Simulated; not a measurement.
# Sb2Tm6Fe, PBE: a self-consistent calculation at fixed positions

Program: an electronic-structure code (development build), plane waves with its own PAW datasets. The cell matches entry 1531863 of the Crystallography Open Database, at 0.973 times its volume per atom.

## Input

Lengths are in Å, energies in eV and positions fractional. Keys for the starting density, mixing and convergence are left out.

```yaml
crystal:
  lattice:
    - [7.92358993, 0.0, 0.0]
    - [-3.96179496, 6.86203497, 0.0]
    - [0.0, 0.0, 4.07623471]
  atoms:
    - { symbol: Sb, position: [0.3333, 0.6667, 0.0] }
    - { symbol: Sb, position: [0.6667, 0.3333, 0.0] }
    - { symbol: Tm, position: [0.242, 0.0, 0.0] }
    - { symbol: Tm, position: [0.758, 0.758, 0.0] }
    - { symbol: Tm, position: [0.0, 0.242, 0.0] }
    - { symbol: Tm, position: [0.597, 0.0, 0.5] }
    - { symbol: Tm, position: [0.403, 0.403, 0.5] }
    - { symbol: Tm, position: [0.0, 0.597, 0.5] }
    - { symbol: Fe, position: [0.0, 0.0, 0.5] }
kpoints:
  mp_grid: { grid: [3, 3, 5], shift: [0.0, 0.0, 0.0] }
magnetization:
  spin_polarized: true
scf:
  occupations: { method: fermi_dirac }
hamiltonian:
  pseudopotentials: { kind: paw }
  xc: pbe
basis:
  ecutwfc: 420
```

## Result

- Free energy: -94923.4870 eV per cell, -10547.0541 eV per atom (its zero depends on the PAW datasets)
- Energy extrapolated to zero smearing: -94922.8390 eV per cell
- Valence electrons: 184
- k-points at the start of the run: 12
- Spin: collinear
- Total spin moment of the cell: about 8.6 μB

Electrons near each atom are the smooth valence density's integral over a sphere (radii in Å: Sb 1.40, Tm 1.40, Fe 1.40). The spheres may overlap, only waves up to 11 Å⁻¹ are summed, and the values aren't ionic charges. The spin moments are the program's own, from other spheres that don't overlap.

| Atom | Electrons | Spin moment, μB |
|---|---|---|
| Sb 1 | 13.41 | 0.01 |
| Sb 2 | 13.41 | 0.01 |
| Tm 3 | 20.95 | 1.33 |
| Tm 4 | 20.95 | 1.32 |
| Tm 5 | 20.95 | 1.33 |
| Tm 6 | 20.85 | 1.27 |
| Tm 7 | 20.85 | 1.27 |
| Tm 8 | 20.85 | 1.27 |
| Fe 9 | 15.59 | 1.61 |

Long-wave Fourier components of the smooth valence density, as its integral over the cell times exp(-iG·r), in electrons:

| h k l | d, Å | Re | Im |
|---|---|---|---|
| 0 1 0 | 6.862 | 11.3 | 0.00 |
| 1 0 0 | 6.862 | 11.3 | 0.00 |
| 1 -1 0 | 6.862 | 11.3 | 0.00 |
| 0 0 1 | 4.076 | 8.80 | 0.00 |
| 1 1 0 | 3.962 | -4.54 | 3.37 |
| 1 -2 0 | 3.962 | -4.54 | 3.36 |
| 2 -1 0 | 3.962 | -4.54 | -3.36 |
| 0 1 1 | 3.505 | 7.18 | 0.00 |
| 0 1 -1 | 3.505 | 7.18 | 0.00 |
| 1 0 1 | 3.505 | 7.18 | 0.00 |
| 1 0 -1 | 3.505 | 7.18 | 0.00 |
| 1 -1 1 | 3.505 | 7.17 | 0.00 |
| 1 -1 -1 | 3.505 | 7.17 | 0.00 |
| 0 2 0 | 3.431 | 14.2 | 0.00 |

This state isn't known to be the ground state. An open f shell has many self-consistent states, and a run often ends in a higher one.
